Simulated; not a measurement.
# OH2, r2SCAN: a self-consistent calculation at fixed positions

Program: an electronic-structure code (development build), plane waves with its own PAW datasets. The system is an isolated atom, molecule or cluster in a periodic box.

## Input

Lengths are in Å, energies in eV and positions fractional. Keys for the starting density, mixing and convergence are left out.

```yaml
crystal:
  lattice:
    - [13.024242, 0.0, 0.0]
    - [0.0, 12.681945, 0.0]
    - [0.0, 0.0, 12.872282]
  atoms:
    - { symbol: O, position: [0.517698291, 0.529677937, 0.469879197] }
    - { symbol: H, position: [0.542038698, 0.518813982, 0.536632374] }
    - { symbol: H, position: [0.457961302, 0.470322063, 0.463367626] }
kpoints:
  mp_grid: { grid: [1, 1, 1], shift: [0.0, 0.0, 0.0] }
magnetization:
  spin_polarized: false
scf:
  occupations: { method: fixed }
  lower_state_search: "off"
hamiltonian:
  pseudopotentials: { kind: paw }
  xc: r2scan
basis:
  ecutwfc: 500
```

## Result

- Free energy: -600.0233 eV per cell, -200.0078 eV per atom (its zero depends on the PAW datasets)
- Valence electrons: 8
- k-points at the start of the run: 1
- Spin: not polarised

Electrons near each atom are the smooth valence density's integral over a sphere (radii in Å: O 0.95, H 0.66). The spheres may overlap, only waves up to 11 Å⁻¹ are summed, and the values aren't ionic charges.

| Atom | Electrons |
|---|---|
| O 1 | 5.91 |
| H 2 | 1.17 |
| H 3 | 0.80 |

Long-wave Fourier components of the smooth valence density, as its integral over the cell times exp(-iG·r), in electrons:

| h k l | d, Å | Re | Im |
|---|---|---|---|
| 1 0 0 | 13.024 | -7.75 | 0.71 |
| 0 0 1 | 12.872 | -7.68 | -1.22 |
| 0 1 0 | 12.682 | -7.69 | 1.15 |
| 1 0 1 | 9.155 | 7.52 | 0.50 |
| 1 0 -1 | 9.155 | 7.37 | -1.87 |
| 1 1 0 | 9.086 | 7.29 | -1.81 |
| 1 -1 0 | 9.086 | 7.60 | 0.43 |
| 0 1 1 | 9.034 | 7.56 | 0.07 |
| 0 1 -1 | 9.034 | 7.21 | -2.28 |
| 1 1 1 | 7.423 | -7.25 | 0.63 |
| 1 1 -1 | 7.423 | -6.76 | 2.86 |
| 1 -1 1 | 7.423 | -7.21 | -1.58 |
| 1 -1 -1 | 7.423 | -7.41 | 0.75 |
| 2 0 0 | 6.512 | 7.04 | -1.33 |

This state isn't known to be the ground state.
